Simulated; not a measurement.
# Lu3CoMn3Ga2, RPBE: a self-consistent calculation at fixed positions

Program: an electronic-structure code (development build), plane waves with its own PAW datasets. The cell is a known structure type with other elements put in, at an estimated volume. It was generated, and needn't be a real material.

## Input

Lengths are in Å, energies in eV and positions fractional. Keys for the starting density, mixing and convergence are left out.

```yaml
crystal:
  lattice:
    - [3.368173, 5.833843, 0.0]
    - [-3.368173, 5.833843, 0.0]
    - [0.0, 0.0, 4.104517]
  atoms:
    - { symbol: Lu, position: [0.568, 0.432, 0.5] }
    - { symbol: Lu, position: [0.432, 0.0, 0.5] }
    - { symbol: Lu, position: [0.0, 0.568, 0.5] }
    - { symbol: Co, position: [0.0, 0.0, 0.5] }
    - { symbol: Mn, position: [0.242, 0.758, 0.0] }
    - { symbol: Mn, position: [0.758, 0.0, 0.0] }
    - { symbol: Mn, position: [0.0, 0.242, 0.0] }
    - { symbol: Ga, position: [0.3333, 0.3334, 0.0] }
    - { symbol: Ga, position: [0.6667, 0.6666, 0.0] }
kpoints:
  mp_grid: { grid: [3, 3, 5], shift: [0.0, 0.0, 0.0] }
magnetization:
  spin_polarized: false
scf:
  occupations: { method: tetrahedron }
  lower_state_search: "off"
hamiltonian:
  pseudopotentials: { kind: paw }
  xc: rpbe
basis:
  ecutwfc: 420
```

## Result

- Free energy: -68651.7940 eV per cell, -7627.9771 eV per atom (its zero depends on the PAW datasets)
- Valence electrons: 163
- k-points at the start of the run: 12
- Spin: not polarised

Electrons near each atom are the smooth valence density's integral over a sphere (radii in Å: Lu 1.40, Co 1.39, Mn 1.40, Ga 1.40). The spheres may overlap, only waves up to 11 Å⁻¹ are summed, and the values aren't ionic charges.

| Atom | Electrons |
|---|---|
| Lu 1 | 22.92 |
| Lu 2 | 22.92 |
| Lu 3 | 22.92 |
| Co 4 | 16.55 |
| Mn 5 | 14.40 |
| Mn 6 | 14.40 |
| Mn 7 | 14.40 |
| Ga 8 | 12.38 |
| Ga 9 | 12.38 |

Long-wave Fourier components of the smooth valence density, as its integral over the cell times exp(-iG·r), in electrons:

| h k l | d, Å | Re | Im |
|---|---|---|---|
| 0 1 0 | 5.834 | 0.55 | 0.00 |
| 1 0 0 | 5.834 | 0.56 | 0.00 |
| 1 1 0 | 5.834 | 0.56 | 0.00 |
| 0 0 1 | 4.104 | -16.7 | 0.00 |
| 1 2 0 | 3.368 | 1.37 | -7.81 |
| 1 -1 0 | 3.368 | 1.37 | -7.81 |
| 2 1 0 | 3.368 | 1.37 | 7.81 |
| 0 1 1 | 3.357 | 4.17 | 0.00 |
| 0 1 -1 | 3.357 | 4.17 | 0.00 |
| 1 0 1 | 3.357 | 4.18 | 0.00 |
| 1 0 -1 | 3.357 | 4.18 | 0.00 |
| 1 1 1 | 3.357 | 4.18 | 0.00 |
| 1 1 -1 | 3.357 | 4.18 | 0.00 |
| 0 2 0 | 2.917 | 32.4 | 0.00 |

This state isn't known to be the ground state.
